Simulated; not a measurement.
# Sb2Br8, a composed functional: a self-consistent calculation at fixed positions

Program: an electronic-structure code (development build), plane waves with its own PAW datasets. The cell is a known structure type with other elements put in, at an estimated volume. It was generated, and needn't be a real material.

## Input

Lengths are in Å, energies in eV and positions fractional. Keys for the starting density, mixing and convergence are left out.

```yaml
crystal:
  lattice:
    - [0.0, 5.672183, 0.0]
    - [2.821739, -2.836091, 5.696146]
    - [8.336341, 2.836091, -5.696146]
  atoms:
    - { symbol: Sb, position: [0.25755, 0.75, 0.75] }
    - { symbol: Sb, position: [0.74245, 0.25, 0.25] }
    - { symbol: Br, position: [0.8758, 0.4295, 0.6879] }
    - { symbol: Br, position: [0.1342, 0.0705, 0.8121] }
    - { symbol: Br, position: [0.1242, 0.5705, 0.3121] }
    - { symbol: Br, position: [0.8658, 0.9295, 0.1879] }
    - { symbol: Br, position: [0.38, 0.6854, 0.9438] }
    - { symbol: Br, position: [0.6384, 0.8146, 0.5562] }
    - { symbol: Br, position: [0.62, 0.3146, 0.0562] }
    - { symbol: Br, position: [0.3616, 0.1854, 0.4438] }
kpoints:
  mp_grid: { grid: [4, 3, 2], shift: [0.5, 0.0, 0.5] }
magnetization:
  spin_polarized: false
scf:
  occupations: { method: fermi_dirac }
  lower_state_search: "off"
hamiltonian:
  pseudopotentials: { kind: paw }
  xc: { exchange: r2scan, correlation: pbe }
basis:
  ecutwfc: 500
```

## Result

- Free energy: -35341.1773 eV per cell, -3534.1177 eV per atom (its zero depends on the PAW datasets)
- Energy extrapolated to zero smearing: -35341.0526 eV per cell
- Valence electrons: 86
- k-points at the start of the run: 12
- Spin: not polarised

Electrons near each atom are the smooth valence density's integral over a sphere (radii in Å: Sb 1.40, Br 1.40). The spheres may overlap, only waves up to 11 Å⁻¹ are summed, and the values aren't ionic charges.

| Atom | Electrons |
|---|---|
| Sb 1 | 13.00 |
| Sb 2 | 13.00 |
| Br 3 | 6.09 |
| Br 4 | 6.09 |
| Br 5 | 6.09 |
| Br 6 | 6.09 |
| Br 7 | 6.09 |
| Br 8 | 6.09 |
| Br 9 | 6.09 |
| Br 10 | 6.09 |

Long-wave Fourier components of the smooth valence density, as its integral over the cell times exp(-iG·r), in electrons:

| h k l | d, Å | Re | Im |
|---|---|---|---|
| 0 1 -1 | 5.696 | 22.4 | 0.00 |
| 1 0 0 | 5.078 | -1.10 | 0.00 |
| 1 -1 1 | 5.078 | -1.10 | 0.00 |
| 0 1 1 | 5.022 | -22.4 | 0.00 |
| 0 0 2 | 4.999 | -22.4 | 0.00 |
| 1 0 1 | 4.939 | 22.4 | 0.00 |
| 1 -1 0 | 4.939 | -22.4 | 0.00 |
| 1 0 -1 | 4.204 | -22.4 | 0.00 |
| 1 -1 2 | 4.204 | 22.4 | 0.00 |
| 1 0 2 | 3.978 | 0.46 | 0.00 |
| 1 -1 -1 | 3.978 | 0.46 | 0.00 |
| 1 1 0 | 3.389 | 18.2 | 0.00 |
| 1 -2 1 | 3.389 | -18.2 | 0.00 |
| 1 1 1 | 3.267 | 27.4 | 0.00 |

This state isn't known to be the ground state.
